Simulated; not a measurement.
# Sn8O16, PBE +U: a self-consistent calculation at fixed positions

Program: an electronic-structure code (development build), plane waves with its own PAW datasets. The cell is a crystal's, with a point defect. It was generated, and needn't be a real material.

## Input

Lengths are in Å, energies in eV and positions fractional. Keys for the starting density, mixing and convergence are left out.

```yaml
crystal:
  lattice:
    - [4.69534936, 4.69534936, 0.0]
    - [-4.69534936, 4.69534936, 0.0]
    - [0.0, 0.0, 6.19786115]
  atoms:
    - { symbol: Sn, position: [0.0, 0.005927009, 0.007559961] }
    - { symbol: Sn, position: [0.0, 0.005927009, 0.492440039] }
    - { symbol: Sn, position: [0.5, 0.5, 0.0] }
    - { symbol: Sn, position: [0.5, 0.5, 0.5] }
    - { symbol: Sn, position: [0.5, 0.0, 0.25] }
    - { symbol: Sn, position: [0.5, 0.0, 0.75] }
    - { symbol: Sn, position: [0.0, 0.5, 0.25] }
    - { symbol: Sn, position: [0.0, 0.490784734, 0.75] }
    - { symbol: O, position: [0.304, 0.0, 0.0] }
    - { symbol: O, position: [0.304, 0.0, 0.5] }
    - { symbol: O, position: [0.804, 0.5, 0.0] }
    - { symbol: O, position: [0.804, 0.5, 0.5] }
    - { symbol: O, position: [0.696, 0.0, 0.0] }
    - { symbol: O, position: [0.696, 0.0, 0.5] }
    - { symbol: O, position: [0.196, 0.5, 0.0] }
    - { symbol: O, position: [0.196, 0.5, 0.5] }
    - { symbol: O, position: [0.5, 0.696, 0.25] }
    - { symbol: O, position: [0.5, 0.696, 0.75] }
    - { symbol: O, position: [0.0, 0.196, 0.25] }
    - { symbol: O, position: [0.0, 0.196, 0.75] }
    - { symbol: O, position: [0.5, 0.304, 0.25] }
    - { symbol: O, position: [0.5, 0.304, 0.75] }
    - { symbol: O, position: [0.0, 0.804, 0.25] }
    - { symbol: O, position: [0.0, 0.804, 0.75], spin: 1.0 }
kpoints:
  mp_grid: { grid: [3, 3, 3], shift: [0.5, 0.5, 0.0] }
magnetization:
  spin_polarized: true
scf:
  occupations: { method: fermi_dirac, width: 0.0525 }
hamiltonian:
  pseudopotentials: { kind: paw }
  xc: pbe
  hubbard:
    projectors: all-electron-ortho-atomic
    sites: [{ species: O, l: p, u_eff: 6.95 }]
basis:
  ecutwfc: 420
total_charge: 1
```

## Result

- Free energy: -57240.6361 eV per cell, -2385.0265 eV per atom (its zero depends on the PAW datasets)
- Energy extrapolated to zero smearing: -57240.6361 eV per cell
- Valence electrons: 207
- k-points at the start of the run: 8
- Spin: collinear

Electrons near each atom are the smooth valence density's integral over a sphere (radii in Å: Sn 1.40, O 0.95). The spheres may overlap, only waves up to 11 Å⁻¹ are summed, and the values aren't ionic charges. The spin moments are the program's own, from other spheres that don't overlap.

| Atom | Electrons | Spin moment, μB |
|---|---|---|
| Sn 1 | 12.84 | 0.00 |
| Sn 2 | 12.84 | 0.00 |
| Sn 3 | 12.82 | 0.00 |
| Sn 4 | 12.82 | 0.00 |
| Sn 5 | 12.81 | 0.00 |
| Sn 6 | 12.82 | 0.00 |
| Sn 7 | 12.81 | 0.00 |
| Sn 8 | 12.84 | 0.00 |
| O 9 | 5.90 | 0.01 |
| O 10 | 5.90 | 0.01 |
| O 11 | 5.90 | 0.00 |
| O 12 | 5.90 | 0.00 |
| O 13 | 5.90 | 0.01 |
| O 14 | 5.90 | 0.01 |
| O 15 | 5.90 | 0.00 |
| O 16 | 5.90 | 0.00 |
| O 17 | 5.90 | 0.00 |
| O 18 | 5.91 | 0.00 |
| O 19 | 5.95 | 0.00 |
| O 20 | 5.92 | 0.00 |
| O 21 | 5.90 | 0.00 |
| O 22 | 5.90 | 0.00 |
| O 23 | 5.91 | 0.00 |
| O 24 | 5.58 | 0.82 |

Long-wave Fourier components of the smooth valence density, as its integral over the cell times exp(-iG·r), in electrons:

| h k l | d, Å | Re | Im |
|---|---|---|---|
| 0 1 0 | 6.640 | -0.13 | -1.80 |
| 1 0 0 | 6.640 | -0.33 | 0.00 |
| 0 0 1 | 6.198 | 0.00 | -1.40 |
| 1 1 0 | 4.695 | -0.09 | -1.65 |
| 1 -1 0 | 4.695 | -0.09 | 1.65 |
| 0 1 1 | 4.531 | 0.92 | -1.08 |
| 0 1 -1 | 4.531 | -0.92 | 1.08 |
| 1 0 1 | 4.531 | 0.00 | -1.30 |
| 1 0 -1 | 4.531 | 0.00 | 1.30 |
| 1 1 1 | 3.743 | 0.80 | -0.98 |
| 1 1 -1 | 3.743 | -0.80 | 0.98 |
| 1 -1 1 | 3.743 | -0.80 | -0.98 |
| 1 -1 -1 | 3.743 | 0.80 | 0.98 |
| 0 2 0 | 3.320 | 77.5 | -0.53 |

This state isn't known to be the ground state.
